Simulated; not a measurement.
# K2Sn2Sb2, r2SCAN: a self-consistent calculation at fixed positions

Program: an electronic-structure code (development build), plane waves with its own PAW datasets. The cell is disordered. It was generated, and needn't be a real material.

## Input

Lengths are in Å, energies in eV and positions fractional. Keys for the starting density, mixing and convergence are left out.

```yaml
crystal:
  lattice:
    - [6.026831, 0.760886, 1.225737]
    - [-0.400135, 5.558065, 0.092802]
    - [-0.382022, 0.418726, 6.950706]
  atoms:
    - { symbol: K, position: [0.320045, 0.783562, 0.045635] }
    - { symbol: K, position: [0.808814, 0.225941, 0.980992] }
    - { symbol: Sn, position: [0.972153, 0.646762, 0.582339] }
    - { symbol: Sn, position: [0.511358, 0.862365, 0.540378] }
    - { symbol: Sb, position: [0.347006, 0.326644, 0.738459] }
    - { symbol: Sb, position: [0.217714, 0.250806, 0.34171] }
kpoints:
  mp_grid: { grid: [3, 3, 3], shift: [0.0, 0.0, 0.0] }
magnetization:
  spin_polarized: false
scf:
  occupations: { method: fermi_dirac }
  lower_state_search: "off"
hamiltonian:
  pseudopotentials: { kind: paw }
  xc: r2scan
basis:
  ecutwfc: 500
```

## Result

- Free energy: -28160.7563 eV per cell, -4693.4594 eV per atom (its zero depends on the PAW datasets)
- Energy extrapolated to zero smearing: -28160.7033 eV per cell
- Valence electrons: 76
- k-points at the start of the run: 14
- Spin: not polarised

Electrons near each atom are the smooth valence density's integral over a sphere (radii in Å: K 1.40, Sn 1.40, Sb 1.40). The spheres may overlap, only waves up to 11 Å⁻¹ are summed, and the values aren't ionic charges.

| Atom | Electrons |
|---|---|
| K 1 | 7.85 |
| K 2 | 7.81 |
| Sn 3 | 12.08 |
| Sn 4 | 12.10 |
| Sb 5 | 13.05 |
| Sb 6 | 13.01 |

Long-wave Fourier components of the smooth valence density, as the integral over the cell of the density times exp(-iG·r), in electrons:

| h k l | d, Å | Re | Im |
|---|---|---|---|
| 0 0 1 | 6.875 | -16.0 | 10.1 |
| 1 0 0 | 6.120 | -5.47 | -20.3 |
| 0 1 0 | 5.550 | -2.79 | -5.73 |
| 1 0 1 | 4.948 | -3.76 | -0.23 |
| 0 1 1 | 4.481 | -1.57 | -15.6 |
| 1 0 -1 | 4.269 | 3.51 | 9.39 |
| 1 1 0 | 4.205 | -19.5 | 2.10 |
| 0 1 -1 | 4.172 | 4.52 | -1.50 |
| 1 -1 0 | 4.023 | -0.47 | 4.52 |
| 1 1 1 | 3.867 | 15.8 | -5.48 |
| 1 -1 1 | 3.541 | -2.11 | 2.18 |
| 0 0 2 | 3.438 | 8.57 | -6.02 |
| 1 -1 -1 | 3.407 | -12.3 | 3.67 |
| 1 1 -1 | 3.361 | 39.0 | -1.10 |

This state isn't known to be the ground state.
